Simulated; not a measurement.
# KMgF3, PBE: a self-consistent calculation at fixed positions

Program: an electronic-structure code (development build), plane waves with its own PAW datasets. The cell is strained, with displaced atoms. It was generated, and needn't be a real material.

## Input

Lengths are in Å, energies in eV and positions fractional. Keys for the starting density, mixing and convergence are left out.

```yaml
crystal:
  lattice:
    - [3.966245, -0.072361, 0.017221]
    - [-0.072361, 4.183829, 0.007211]
    - [0.017221, 0.007211, 3.857592]
  atoms:
    - { symbol: K, position: [0.522876, 0.487269, 0.514763] }
    - { symbol: Mg, position: [0.015104, 0.982019, 0.024495] }
    - { symbol: F, position: [0.477969, 0.979623, 0.990491] }
    - { symbol: F, position: [0.010588, 0.496708, 0.004262] }
    - { symbol: F, position: [0.983684, 0.008781, 0.472562] }
kpoints:
  mp_grid: { grid: [5, 4, 5], shift: [0.5, 0.5, 0.0] }
magnetization:
  spin_polarized: false
scf:
  occupations: { method: cold, width: 0.012 }
  lower_state_search: "off"
hamiltonian:
  pseudopotentials: { kind: paw }
  xc: pbe
basis:
  ecutwfc: 420
```

## Result

- Free energy: -5894.2336 eV per cell, -1178.8467 eV per atom (its zero depends on the PAW datasets)
- Energy extrapolated to zero smearing: -5894.2336 eV per cell
- Valence electrons: 40
- k-points at the start of the run: 50
- Spin: not polarised

Electrons near each atom are the smooth valence density's integral over a sphere (radii in Å: K 1.40, Mg 1.40, F 0.96). The spheres may overlap, only waves up to 11 Å⁻¹ are summed, and the values aren't ionic charges.

| Atom | Electrons |
|---|---|
| K 1 | 7.86 |
| Mg 2 | 10.34 |
| F 3 | 6.77 |
| F 4 | 6.74 |
| F 5 | 6.80 |

Long-wave Fourier components of the smooth valence density, as its integral over the cell times exp(-iG·r), in electrons:

| h k l | d, Å | Re | Im |
|---|---|---|---|
| 0 1 0 | 4.182 | 7.76 | 0.72 |
| 1 0 0 | 3.964 | 7.86 | -0.50 |
| 0 0 1 | 3.857 | 7.80 | -1.50 |
| 1 -1 0 | 2.929 | 6.15 | -1.29 |
| 0 1 1 | 2.841 | 6.27 | 0.04 |
| 0 1 -1 | 2.830 | 6.13 | 4.01 |
| 1 1 0 | 2.827 | 6.51 | -1.11 |
| 1 0 1 | 2.777 | 6.16 | -5.82 |
| 1 0 -1 | 2.752 | 6.19 | -0.08 |
| 1 -1 1 | 2.337 | -11.5 | -2.42 |
| 1 -1 -1 | 2.329 | -11.4 | 0.74 |
| 1 1 1 | 2.290 | -10.9 | -2.45 |
| 1 1 -1 | 2.271 | -11.1 | 0.69 |
| 0 2 0 | 2.091 | 21.5 | 2.62 |

This state isn't known to be the ground state.
